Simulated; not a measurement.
# Si17C18, r2SCAN: a self-consistent calculation at fixed positions

Program: an electronic-structure code (development build), plane waves with its own PAW datasets. The cell is a crystal's, with a point defect. It was generated, and needn't be a real material.

## Input

Lengths are in Å, energies in eV and positions fractional. Keys for the starting density, mixing and convergence are left out.

```yaml
crystal:
  lattice:
    - [9.2854433, 0.0, 0.0]
    - [-4.64272165, 8.04142978, 0.0]
    - [0.0, 0.0, 4.99866364]
  atoms:
    - { symbol: Si, position: [0.111111111, 0.222222222, 0.0] }
    - { symbol: Si, position: [0.111111111, 0.555555556, 0.0] }
    - { symbol: Si, position: [0.444444444, 0.888888889, 0.0] }
    - { symbol: Si, position: [0.444444444, 0.222222222, 0.0] }
    - { symbol: Si, position: [0.444444444, 0.555555556, 0.0] }
    - { symbol: Si, position: [0.777777778, 0.888888889, 0.0] }
    - { symbol: Si, position: [0.777777778, 0.222222222, 0.0] }
    - { symbol: Si, position: [0.777777778, 0.555555556, 0.0] }
    - { symbol: Si, position: [0.222222222, 0.777777778, 0.5] }
    - { symbol: Si, position: [0.222222222, 0.111111111, 0.5] }
    - { symbol: Si, position: [0.222222222, 0.444444444, 0.5] }
    - { symbol: Si, position: [0.555555556, 0.777777778, 0.5] }
    - { symbol: Si, position: [0.555555556, 0.111111111, 0.5] }
    - { symbol: Si, position: [0.555555556, 0.444444444, 0.5] }
    - { symbol: Si, position: [0.888888889, 0.777777778, 0.5] }
    - { symbol: Si, position: [0.888888889, 0.111111111, 0.5] }
    - { symbol: Si, position: [0.888888889, 0.444444444, 0.5] }
    - { symbol: C, position: [0.111111111, 0.888888889, 0.402750423], spin: 0.25 }
    - { symbol: C, position: [0.111111111, 0.222222222, 0.379] }
    - { symbol: C, position: [0.111111111, 0.555555556, 0.379] }
    - { symbol: C, position: [0.444444444, 0.888888889, 0.379] }
    - { symbol: C, position: [0.444444444, 0.222222222, 0.379] }
    - { symbol: C, position: [0.444444444, 0.555555556, 0.379] }
    - { symbol: C, position: [0.777777778, 0.888888889, 0.379] }
    - { symbol: C, position: [0.777777778, 0.222222222, 0.379] }
    - { symbol: C, position: [0.777777778, 0.555555556, 0.379] }
    - { symbol: C, position: [0.229214361, 0.770785639, 0.871385561], spin: 0.25 }
    - { symbol: C, position: [0.229214361, 0.125095389, 0.871385561], spin: 0.25 }
    - { symbol: C, position: [0.222222222, 0.444444444, 0.879] }
    - { symbol: C, position: [0.555555556, 0.777777778, 0.879] }
    - { symbol: C, position: [0.555555556, 0.111111111, 0.879] }
    - { symbol: C, position: [0.555555556, 0.444444444, 0.879] }
    - { symbol: C, position: [0.874904611, 0.770785639, 0.871385561], spin: 0.25 }
    - { symbol: C, position: [0.888888889, 0.111111111, 0.879] }
    - { symbol: C, position: [0.888888889, 0.444444444, 0.879] }
kpoints:
  mp_grid: { grid: [3, 3, 4], shift: [0.0, 0.0, 0.0] }
magnetization:
  spin_polarized: true
scf:
  occupations: { method: fermi_dirac }
hamiltonian:
  pseudopotentials: { kind: paw }
  xc: r2scan
basis:
  ecutwfc: 500
total_charge: -3
```

## Result

- Free energy: -15366.6411 eV per cell, -439.0469 eV per atom (its zero depends on the PAW datasets)
- Energy extrapolated to zero smearing: -15366.5978 eV per cell
- Valence electrons: 143
- k-points at the start of the run: 10
- Spin: collinear
- Total spin moment of the cell: about 0.9 μB

Electrons near each atom are the smooth valence density's integral over a sphere (radii in Å: Si 1.40, C 1.06). The spheres may overlap, only waves up to 11 Å⁻¹ are summed, and the values aren't ionic charges. The spin moments are the program's own, from other spheres that don't overlap.

| Atom | Electrons | Spin moment, μB |
|---|---|---|
| Si 1 | 4.65 | 0.00 |
| Si 2 | 4.65 | 0.00 |
| Si 3 | 4.65 | 0.00 |
| Si 4 | 4.65 | 0.00 |
| Si 5 | 4.57 | 0.00 |
| Si 6 | 4.65 | 0.00 |
| Si 7 | 4.60 | 0.00 |
| Si 8 | 4.65 | 0.00 |
| Si 9 | 4.66 | 0.00 |
| Si 10 | 4.66 | 0.00 |
| Si 11 | 4.58 | 0.00 |
| Si 12 | 4.58 | 0.00 |
| Si 13 | 4.58 | 0.00 |
| Si 14 | 4.58 | 0.00 |
| Si 15 | 4.66 | 0.00 |
| Si 16 | 4.58 | 0.00 |
| Si 17 | 4.58 | 0.00 |
| C 18 | 4.11 | 0.27 |
| C 19 | 4.33 | 0.00 |
| C 20 | 4.33 | 0.00 |
| C 21 | 4.33 | 0.00 |
| C 22 | 4.33 | 0.00 |
| C 23 | 4.33 | 0.00 |
| C 24 | 4.33 | 0.00 |
| C 25 | 4.33 | 0.00 |
| C 26 | 4.33 | 0.00 |
| C 27 | 4.16 | 0.10 |
| C 28 | 4.16 | 0.10 |
| C 29 | 4.33 | 0.01 |
| C 30 | 4.33 | 0.01 |
| C 31 | 4.33 | 0.00 |
| C 32 | 4.33 | 0.01 |
| C 33 | 4.16 | 0.10 |
| C 34 | 4.33 | 0.00 |
| C 35 | 4.33 | 0.00 |

Long-wave Fourier components of the smooth valence density, as its integral over the cell times exp(-iG·r), in electrons:

| h k l | d, Å | Re | Im |
|---|---|---|---|
| 0 1 0 | 8.041 | -2.88 | -2.07 |
| 1 0 0 | 8.041 | -2.88 | 2.07 |
| 1 -1 0 | 8.041 | -0.35 | 3.53 |
| 0 0 1 | 4.999 | -2.66 | 1.06 |
| 1 1 0 | 4.643 | -2.89 | 0.00 |
| 1 -2 0 | 4.643 | 1.45 | 2.51 |
| 2 -1 0 | 4.643 | 1.45 | 2.51 |
| 0 1 1 | 4.245 | -2.49 | -1.54 |
| 0 1 -1 | 4.245 | -1.75 | -1.66 |
| 1 0 1 | 4.245 | -1.75 | 1.66 |
| 1 0 -1 | 4.245 | -2.49 | 1.54 |
| 1 -1 1 | 4.245 | -0.09 | 2.92 |
| 1 -1 -1 | 4.245 | -0.56 | 2.35 |
| 0 2 0 | 4.021 | -1.31 | -2.22 |

This state isn't known to be the ground state.
